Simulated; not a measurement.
# Co2F7ZnAg, a composed functional +U: a self-consistent calculation at fixed positions

Program: an electronic-structure code (development build), plane waves with its own PAW datasets. The cell is a stack of two films. It was generated, and needn't be a real material.

## Input

Lengths are in Å, energies in eV and positions fractional. Keys for the starting density, mixing and convergence are left out.

```yaml
crystal:
  lattice:
    - [3.527069, -0.005566, -0.006051]
    - [-0.006759, 4.303291, 0.00401]
    - [-0.015146, 0.008265, 8.831793]
  atoms:
    - { symbol: Co, position: [0.007624, 0.23415, 0.214464], spin: 3.0 }
    - { symbol: Co, position: [0.484092, 0.727751, 0.472423], spin: -3.0 }
    - { symbol: F, position: [0.004427, 0.553312, 0.371607], spin: 0.0 }
    - { symbol: F, position: [0.494143, 0.431539, 0.110818], spin: 0.0 }
    - { symbol: F, position: [0.959995, 0.898928, 0.061357], spin: 0.0 }
    - { symbol: F, position: [0.480173, 0.023651, 0.305907], spin: 0.0 }
    - { symbol: Zn, position: [0.347831, 0.106732, 0.643709], spin: 0.0 }
    - { symbol: Ag, position: [0.826623, 0.626503, 0.853089], spin: 0.0 }
    - { symbol: F, position: [0.826514, 0.132646, 0.641014], spin: 0.0 }
    - { symbol: F, position: [0.313827, 0.605971, 0.632161], spin: 0.0 }
    - { symbol: F, position: [0.342402, 0.12774, 0.860004], spin: 0.0 }
kpoints:
  mp_grid: { grid: [5, 4, 2], shift: [0.5, 0.0, 0.0] }
magnetization:
  spin_polarized: true
scf:
  occupations: { method: fermi_dirac }
hamiltonian:
  pseudopotentials: { kind: paw }
  xc: { exchange: r2scan, correlation: pbesol }
  hubbard:
    projectors: all-electron-ortho-atomic
    sites: [{ species: Co, l: d, u_eff: 5.56 }]
basis:
  ecutwfc: 500
```

## Result

- Free energy: -26889.2688 eV per cell, -2444.4790 eV per atom (its zero depends on the PAW datasets)
- Energy extrapolated to zero smearing: -26889.2425 eV per cell
- Valence electrons: 114
- k-points at the start of the run: 22
- Spin: collinear
- Total spin moment of the cell: about 0.0 μB

Electrons near each atom are the smooth valence density's integral over a sphere (radii in Å: Co 1.39, F 0.96, Zn 1.40, Ag 1.40). The spheres may overlap, only waves up to 11 Å⁻¹ are summed, and the values aren't ionic charges. The spin moments are the program's own, from other spheres that don't overlap.

| Atom | Electrons | Spin moment, μB |
|---|---|---|
| Co 1 | 16.18 | 2.63 |
| Co 2 | 17.37 | -2.28 |
| F 3 | 6.79 | -0.04 |
| F 4 | 6.72 | 0.03 |
| F 5 | 6.72 | 0.01 |
| F 6 | 6.76 | 0.00 |
| Zn 7 | 12.62 | -0.01 |
| Ag 8 | 17.74 | -0.01 |
| F 9 | 6.88 | -0.01 |
| F 10 | 6.95 | -0.04 |
| F 11 | 6.70 | 0.00 |

Long-wave Fourier components of the smooth valence density, as its integral over the cell times exp(-iG·r), in electrons:

| h k l | d, Å | Re | Im |
|---|---|---|---|
| 0 0 1 | 8.832 | -8.17 | 1.81 |
| 0 0 2 | 4.416 | -8.31 | -2.49 |
| 0 1 0 | 4.303 | -0.29 | 1.81 |
| 0 1 1 | 3.871 | -13.2 | -8.91 |
| 0 1 -1 | 3.866 | 7.31 | -8.37 |
| 1 0 0 | 3.527 | -1.75 | -1.74 |
| 1 0 -1 | 3.279 | 20.3 | 20.0 |
| 1 0 1 | 3.272 | 17.4 | 2.99 |
| 0 1 2 | 3.085 | -25.9 | 13.8 |
| 0 1 -2 | 3.079 | 16.9 | 37.0 |
| 0 0 3 | 2.944 | -9.93 | 9.19 |
| 1 0 -2 | 2.760 | -4.56 | -1.41 |
| 1 0 2 | 2.751 | -26.6 | 0.82 |
| 1 -1 0 | 2.732 | 3.87 | 2.14 |

This state isn't known to be the ground state.
